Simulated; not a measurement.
# Cl6K2Mn, r2SCAN: a self-consistent calculation at fixed positions

Program: an electronic-structure code (development build), plane waves with its own PAW datasets. The cell is strained, with displaced atoms. It was generated, and needn't be a real material.

## Input

Lengths are in Å, energies in eV and positions fractional. Keys for the starting density, mixing and convergence are left out.

```yaml
crystal:
  lattice:
    - [0.19, 4.555844, 4.651343]
    - [5.208558, 0.007377, 4.833965]
    - [5.033175, 4.563084, 0.18276]
  atoms:
    - { symbol: Cl, position: [0.757839, 0.235394, 0.234409] }
    - { symbol: Cl, position: [0.208027, 0.749837, 0.256592] }
    - { symbol: Cl, position: [0.237665, 0.779065, 0.71316] }
    - { symbol: Cl, position: [0.720029, 0.228747, 0.773321] }
    - { symbol: Cl, position: [0.207063, 0.236478, 0.790492] }
    - { symbol: Cl, position: [0.753659, 0.760772, 0.252392] }
    - { symbol: K, position: [0.207319, 0.230975, 0.271113] }
    - { symbol: K, position: [0.719999, 0.727112, 0.780851] }
    - { symbol: Mn, position: [0.027762, 0.972511, 0.031505] }
kpoints:
  mp_grid: { grid: [4, 3, 4], shift: [0.0, 0.5, 0.5] }
magnetization:
  spin_polarized: false
scf:
  occupations: { method: fermi_dirac }
  lower_state_search: "off"
hamiltonian:
  pseudopotentials: { kind: paw }
  xc: r2scan
basis:
  ecutwfc: 500
```

## Result

- Free energy: -13501.0275 eV per cell, -1500.1142 eV per atom (its zero depends on the PAW datasets)
- Energy extrapolated to zero smearing: -13500.8612 eV per cell
- Valence electrons: 75
- k-points at the start of the run: 24
- Spin: not polarised

Electrons near each atom are the smooth valence density's integral over a sphere (radii in Å: Cl 1.28, K 1.40, Mn 1.40). The spheres may overlap, only waves up to 11 Å⁻¹ are summed, and the values aren't ionic charges.

| Atom | Electrons |
|---|---|
| Cl 1 | 6.22 |
| Cl 2 | 6.56 |
| Cl 3 | 6.19 |
| Cl 4 | 6.17 |
| Cl 5 | 6.30 |
| Cl 6 | 6.23 |
| K 7 | 7.83 |
| K 8 | 7.81 |
| Mn 9 | 15.35 |

Long-wave Fourier components of the smooth valence density, as the integral over the cell of the density times exp(-iG·r), in electrons:

| h k l | d, Å | Re | Im |
|---|---|---|---|
| 1 1 1 | 5.598 | 13.5 | -2.38 |
| 0 1 0 | 5.587 | 16.0 | 2.08 |
| 0 0 1 | 5.334 | 14.3 | -2.81 |
| 1 0 0 | 5.324 | 16.1 | -1.58 |
| 0 1 1 | 5.015 | 9.65 | -2.87 |
| 1 1 0 | 4.642 | 10.3 | -3.42 |
| 1 0 1 | 4.556 | 8.67 | -5.08 |
| 1 2 1 | 3.542 | 13.3 | 4.82 |
| 1 1 2 | 3.377 | 13.2 | -8.34 |
| 1 -1 0 | 3.367 | 13.4 | -3.57 |
| 1 0 -1 | 3.285 | 13.1 | 6.13 |
| 0 1 -1 | 3.252 | 12.6 | 3.18 |
| 2 1 1 | 3.251 | 12.8 | -2.55 |
| 1 2 2 | 3.042 | 10.9 | -2.39 |

This state isn't known to be the ground state. Spin polarisation was switched off, and a magnetic state may lie much lower.
